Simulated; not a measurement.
# IrO6Tl2Sc, r2SCAN: a self-consistent calculation at fixed positions

Program: an electronic-structure code (development build), plane waves with its own PAW datasets. The cell is a known structure type with other elements put in, at an estimated volume. It was generated, and needn't be a real material.

## Input

Lengths are in Å, energies in eV and positions fractional. Keys for the starting density, mixing and convergence are left out.

```yaml
crystal:
  lattice:
    - [0.0, 4.032781, 4.032781]
    - [4.032781, 0.0, 4.032781]
    - [4.032781, 4.032781, 0.0]
  atoms:
    - { symbol: Ir, position: [0.5, 0.5, 0.5] }
    - { symbol: O, position: [0.7326, 0.2674, 0.2674] }
    - { symbol: O, position: [0.2674, 0.7326, 0.2674] }
    - { symbol: O, position: [0.2674, 0.7326, 0.7326] }
    - { symbol: O, position: [0.7326, 0.2674, 0.7326] }
    - { symbol: O, position: [0.2674, 0.2674, 0.7326] }
    - { symbol: O, position: [0.7326, 0.7326, 0.2674] }
    - { symbol: Tl, position: [0.25, 0.25, 0.25] }
    - { symbol: Tl, position: [0.75, 0.75, 0.75] }
    - { symbol: Sc, position: [0.0, 0.0, 0.0] }
kpoints:
  mp_grid: { grid: [4, 4, 4], shift: [0.0, 0.0, 0.0] }
magnetization:
  spin_polarized: false
scf:
  occupations: { method: methfessel_paxton, width: 0.1437 }
  lower_state_search: "off"
hamiltonian:
  pseudopotentials: { kind: paw }
  xc: r2scan
basis:
  ecutwfc: 500
```

## Result

- Free energy: -40417.2418 eV per cell, -4041.7242 eV per atom (its zero depends on the PAW datasets)
- Energy extrapolated to zero smearing: -40417.2464 eV per cell
- Valence electrons: 90
- k-points at the start of the run: 8
- Spin: not polarised

Electrons near each atom are the smooth valence density's integral over a sphere (radii in Å: Ir 1.40, O 0.95, Tl 1.40, Sc 1.40). The spheres may overlap, only waves up to 11 Å⁻¹ are summed, and the values aren't ionic charges.

| Atom | Electrons |
|---|---|
| Ir 1 | 17.37 |
| O 2 | 5.72 |
| O 3 | 5.72 |
| O 4 | 5.72 |
| O 5 | 5.72 |
| O 6 | 5.72 |
| O 7 | 5.72 |
| Tl 8 | 11.13 |
| Tl 9 | 11.13 |
| Sc 10 | 9.70 |

Long-wave Fourier components of the smooth valence density, as its integral over the cell times exp(-iG·r), in electrons:

| h k l | d, Å | Re | Im |
|---|---|---|---|
| 0 0 1 | 4.657 | -8.29 | 0.00 |
| 0 1 0 | 4.657 | -8.29 | 0.00 |
| 1 0 0 | 4.657 | -8.29 | 0.00 |
| 1 1 1 | 4.657 | -8.29 | 0.00 |
| 0 1 1 | 4.033 | 12.5 | 0.00 |
| 1 0 1 | 4.033 | 12.5 | 0.00 |
| 1 1 0 | 4.033 | 12.5 | 0.00 |
| 0 1 -1 | 2.852 | 19.9 | 0.00 |
| 1 0 -1 | 2.852 | 19.9 | 0.00 |
| 1 1 2 | 2.852 | 19.9 | 0.00 |
| 1 2 1 | 2.852 | 19.9 | 0.00 |
| 1 -1 0 | 2.852 | 19.9 | 0.00 |
| 2 1 1 | 2.852 | 19.9 | 0.00 |
| 0 1 2 | 2.432 | -1.75 | 0.00 |

This state isn't known to be the ground state.
